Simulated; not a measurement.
# RbF3Co, B3LYP: a self-consistent calculation at fixed positions

Program: an electronic-structure code (development build), plane waves with its own PAW datasets. The cell is a known structure type with other elements put in, at an estimated volume. It was generated, and needn't be a real material.

## Input

Lengths are in Å, energies in eV and positions fractional. Keys for the starting density, mixing and convergence are left out.

```yaml
crystal:
  lattice:
    - [4.141548, 0.0, 0.0]
    - [0.0, 4.141548, 0.0]
    - [0.0, 0.0, 4.141548]
  atoms:
    - { symbol: Rb, position: [0.0, 0.0, 0.0] }
    - { symbol: F, position: [0.5, 0.5, 0.0] }
    - { symbol: F, position: [0.0, 0.5, 0.5] }
    - { symbol: F, position: [0.5, 0.0, 0.5] }
    - { symbol: Co, position: [0.5, 0.5, 0.5], spin: 3.0 }
kpoints:
  mp_grid: { grid: [4, 4, 4], shift: [0, 0, 0] }
magnetization:
  spin_polarized: true
scf:
  occupations: { method: cold, width: 0.019 }
hamiltonian:
  pseudopotentials: { kind: paw }
  xc: b3lyp
basis:
  ecutwfc: 420
```

## Result

- Free energy: -10848.2110 eV per cell, -2169.6422 eV per atom (its zero depends on the PAW datasets)
- Energy extrapolated to zero smearing: -10848.2110 eV per cell
- Valence electrons: 47
- k-points at the start of the run: 10
- Spin: collinear
- Total spin moment of the cell: about 3.0 μB

Electrons near each atom are the smooth valence density's integral over a sphere (radii in Å: Rb 1.40, F 0.96, Co 1.39). The spheres may overlap, only waves up to 11 Å⁻¹ are summed, and the values aren't ionic charges. The spin moments are the program's own, from other spheres that don't overlap.

| Atom | Electrons | Spin moment, μB |
|---|---|---|
| Rb 1 | 7.49 | 0.00 |
| F 2 | 6.75 | 0.06 |
| F 3 | 6.75 | 0.06 |
| F 4 | 6.75 | 0.06 |
| Co 5 | 16.21 | 2.66 |

Long-wave Fourier components of the smooth valence density, as its integral over the cell times exp(-iG·r), in electrons:

| h k l | d, Å | Re | Im |
|---|---|---|---|
| 0 0 1 | 4.141 | -14.5 | 0.00 |
| 0 1 0 | 4.141 | -14.5 | 0.00 |
| 1 0 0 | 4.141 | -14.5 | 0.00 |
| 0 1 1 | 2.929 | 10.9 | 0.00 |
| 0 1 -1 | 2.929 | 10.8 | 0.00 |
| 1 0 1 | 2.929 | 10.8 | 0.00 |
| 1 0 -1 | 2.929 | 10.9 | 0.00 |
| 1 1 0 | 2.929 | 10.8 | 0.00 |
| 1 -1 0 | 2.929 | 10.9 | 0.00 |
| 1 1 1 | 2.391 | 6.22 | 0.00 |
| 1 1 -1 | 2.391 | 6.22 | 0.00 |
| 1 -1 1 | 2.391 | 6.22 | 0.00 |
| 1 -1 -1 | 2.391 | 6.19 | 0.00 |
| 0 0 2 | 2.071 | 24.4 | 0.00 |

This state isn't known to be the ground state. A hybrid can settle in a wrong state on a partly filled d or f shell, so these values are doubtful.
